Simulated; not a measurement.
# Nb2P2, r2SCAN: a self-consistent calculation at fixed positions

Program: an electronic-structure code (development build), plane waves with its own PAW datasets. The cell matches entry 9008973 of the Crystallography Open Database, at 1.026 times its volume per atom.

## Input

Lengths are in Å, energies in eV and positions fractional. Keys for the starting density, mixing and convergence are left out.

```yaml
crystal:
  lattice:
    - [0.0, 3.353435, 0.0]
    - [3.353435, 0.0, 0.0]
    - [1.676717, 1.676717, -5.73866]
  atoms:
    - { symbol: Nb, position: [0.0, 0.0, 0.0] }
    - { symbol: Nb, position: [0.75, 0.25, 0.5] }
    - { symbol: P, position: [0.5, 0.5, 0.0] }
    - { symbol: P, position: [0.25, 0.75, 0.5] }
kpoints:
  mp_grid: { grid: [6, 6, 3], shift: [0.5, 0.5, 0.0] }
magnetization:
  spin_polarized: false
scf:
  occupations: { method: gaussian, width: 0.0764 }
  lower_state_search: "off"
hamiltonian:
  pseudopotentials: { kind: paw }
  xc: r2scan
basis:
  ecutwfc: 500
```

## Result

- Free energy: -10646.6650 eV per cell, -2661.6662 eV per atom (its zero depends on the PAW datasets)
- Energy extrapolated to zero smearing: -10646.6602 eV per cell
- Valence electrons: 36
- k-points at the start of the run: 33
- Spin: not polarised

Electrons near each atom are the smooth valence density's integral over a sphere (radii in Å: Nb 1.40, P 1.39). The spheres may overlap, only waves up to 11 Å⁻¹ are summed, and the values aren't ionic charges.

| Atom | Electrons |
|---|---|
| Nb 1 | 11.65 |
| Nb 2 | 11.65 |
| P 3 | 5.13 |
| P 4 | 5.13 |

Long-wave Fourier components of the smooth valence density, as its integral over the cell times exp(-iG·r), in electrons:

| h k l | d, Å | Re | Im |
|---|---|---|---|
| 0 1 0 | 3.219 | 5.26 | -5.26 |
| 1 0 0 | 3.219 | 5.26 | 5.26 |
| 0 1 1 | 3.219 | 5.26 | 5.26 |
| 1 0 1 | 3.219 | 5.26 | -5.26 |
| 0 0 2 | 2.869 | 16.2 | 0.00 |
| 0 1 2 | 2.522 | 4.29 | -4.29 |
| 0 1 -1 | 2.522 | 4.29 | 4.29 |
| 1 0 2 | 2.522 | 4.29 | 4.29 |
| 1 0 -1 | 2.522 | 4.29 | -4.29 |
| 1 1 0 | 2.192 | 9.84 | 0.00 |
| 1 1 2 | 2.192 | 9.84 | 0.00 |
| 1 -1 1 | 2.192 | 9.84 | 0.00 |
| 1 -1 -1 | 2.192 | 9.84 | 0.00 |
| 0 1 -2 | 1.894 | 3.09 | -3.09 |

This state isn't known to be the ground state.
